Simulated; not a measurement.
# Co3S2Sn2, PBE +U: a self-consistent calculation at fixed positions

Program: an electronic-structure code (development build), plane waves with its own PAW datasets. The cell is a crystal's, with a point defect. It was generated, and needn't be a real material.

## Input

Lengths are in Å, energies in eV and positions fractional. Keys for the starting density, mixing and convergence are left out.

```yaml
crystal:
  lattice:
    - [2.813753, 4.808708, -0.122674]
    - [-2.732744, 4.761937, -0.05179]
    - [-0.084899, -3.272483, 4.425235]
  atoms:
    - { symbol: Co, position: [0.995068, 0.020281, 0.50806], spin: 3.0 }
    - { symbol: S, position: [0.519474, 0.987474, 0.495905] }
    - { symbol: Co, position: [0.050579, 0.510347, 0.577312], spin: 3.0 }
    - { symbol: S, position: [0.286627, 0.275933, 0.825601] }
    - { symbol: Co, position: [0.71406, 0.682535, 0.125596], spin: 3.0 }
    - { symbol: Sn, position: [0.467366, 0.488059, 0.488047] }
    - { symbol: Sn, position: [0.993316, 0.00881, 0.995643] }
kpoints:
  mp_grid: { grid: [4, 4, 4], shift: [0.0, 0.5, 0.0] }
magnetization:
  spin_polarized: true
scf:
  occupations: { method: fermi_dirac }
  lower_state_search: "off"
hamiltonian:
  pseudopotentials: { kind: paw }
  xc: pbe
  hubbard:
    projectors: all-electron-ortho-atomic
    sites: [{ species: Co, l: d, u_eff: 1.21 }]
total_charge: -2
basis:
  ecutwfc: 420
```

## Result

- Free energy: -29198.5330 eV per cell, -4171.2190 eV per atom (its zero depends on the PAW datasets)
- Energy extrapolated to zero smearing: -29198.4539 eV per cell
- Valence electrons: 93
- k-points at the start of the run: 32
- Spin: collinear
- Total spin moment of the cell: about 2.1 μB

Electrons near each atom are the smooth valence density's integral over a sphere (radii in Å: Co 1.39, S 1.32, Sn 1.40). The spheres may overlap, only waves up to 11 Å⁻¹ are summed, and the values aren't ionic charges. The spin moments are the program's own, from other spheres that don't overlap.

| Atom | Electrons | Spin moment, μB |
|---|---|---|
| Co 1 | 17.16 | 0.55 |
| S 2 | 5.74 | -0.01 |
| Co 3 | 17.63 | 0.22 |
| S 4 | 6.26 | 0.00 |
| Co 5 | 16.70 | 1.30 |
| Sn 6 | 12.47 | 0.00 |
| Sn 7 | 12.47 | -0.01 |

Long-wave Fourier components of the smooth valence density, as its integral over the cell times exp(-iG·r), in electrons:

| h k l | d, Å | Re | Im |
|---|---|---|---|
| 1 1 -1 | 4.546 | 1.98 | -11.2 |
| 0 1 0 | 4.482 | -2.74 | 7.37 |
| 1 0 0 | 4.473 | 20.7 | 4.96 |
| 0 0 1 | 4.364 | -19.5 | 0.22 |
| 1 0 -1 | 3.965 | -20.5 | 3.93 |
| 0 1 -1 | 3.845 | -1.87 | 9.68 |
| 1 1 0 | 3.796 | 1.99 | -0.45 |
| 2 1 -1 | 2.783 | 26.4 | 1.83 |
| 1 -1 0 | 2.772 | 27.1 | 4.63 |
| 1 1 -2 | 2.748 | 24.0 | -14.3 |
| 1 2 -1 | 2.745 | 6.65 | 6.29 |
| 0 1 1 | 2.702 | 17.0 | 6.30 |
| 1 0 1 | 2.660 | 4.24 | 19.8 |
| 2 1 -2 | 2.396 | 9.86 | 1.73 |

This state isn't known to be the ground state.
